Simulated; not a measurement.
# FeF4, B3LYP: a self-consistent calculation at fixed positions

Program: an electronic-structure code (development build), plane waves with its own PAW datasets. The cell is a known structure type with other elements put in, at an estimated volume. It was generated, and needn't be a real material.

## Input

Lengths are in Å, energies in eV and positions fractional. Keys for the starting density, mixing and convergence are left out.

```yaml
crystal:
  lattice:
    - [0.0, 4.022579, 0.0]
    - [4.022579, 0.0, 0.0]
    - [2.011289, 2.011289, -4.002848]
  atoms:
    - { symbol: Fe, position: [0.0, 0.0, 0.0], spin: 4.0 }
    - { symbol: F, position: [0.5, 0.0, 0.0] }
    - { symbol: F, position: [0.0, 0.5, 0.0] }
    - { symbol: F, position: [0.2277, 0.2277, 0.5446] }
    - { symbol: F, position: [0.7723, 0.7723, 0.4554] }
kpoints:
  mp_grid: { grid: [5, 5, 5], shift: [0, 0, 0] }
magnetization:
  spin_polarized: true
scf:
  occupations: { method: gaussian, width: 0.1317 }
hamiltonian:
  pseudopotentials: { kind: paw }
  xc: b3lyp
basis:
  ecutwfc: 420
```

## Result

- Free energy: -7727.8745 eV per cell, -1545.5749 eV per atom (its zero depends on the PAW datasets)
- Energy extrapolated to zero smearing: -7727.8745 eV per cell
- Valence electrons: 44
- k-points at the start of the run: 18
- Spin: collinear
- Total spin moment of the cell: about 4.0 μB

Electrons near each atom are the smooth valence density's integral over a sphere (radii in Å: Fe 1.40, F 0.96). The spheres may overlap, only waves up to 11 Å⁻¹ are summed, and the values aren't ionic charges. The spin moments are the program's own, from other spheres that don't overlap.

| Atom | Electrons | Spin moment, μB |
|---|---|---|
| Fe 1 | 15.85 | 3.39 |
| F 2 | 6.70 | 0.11 |
| F 3 | 6.70 | 0.11 |
| F 4 | 6.61 | 0.02 |
| F 5 | 6.61 | 0.02 |

Long-wave Fourier components of the smooth valence density, as its integral over the cell times exp(-iG·r), in electrons:

| h k l | d, Å | Re | Im |
|---|---|---|---|
| 0 0 1 | 4.003 | 12.9 | 0.00 |
| 0 1 1 | 3.594 | 13.6 | 0.00 |
| 1 0 1 | 3.594 | 13.6 | 0.00 |
| 0 1 0 | 3.594 | 13.6 | 0.00 |
| 1 0 0 | 3.594 | 13.6 | 0.00 |
| 1 1 1 | 2.844 | 10.5 | 0.00 |
| 1 -1 0 | 2.844 | 10.5 | 0.00 |
| 1 1 0 | 2.319 | -8.56 | 0.00 |
| 1 1 2 | 2.319 | -8.56 | 0.00 |
| 1 -1 1 | 2.319 | -8.56 | 0.00 |
| 1 -1 -1 | 2.319 | -8.56 | 0.00 |
| 0 1 2 | 2.224 | 5.34 | 0.00 |
| 0 1 -1 | 2.224 | 5.34 | 0.00 |
| 1 0 2 | 2.224 | 5.34 | 0.00 |

This state isn't known to be the ground state. A hybrid can settle in a wrong state on a partly filled d or f shell, so these values are doubtful.
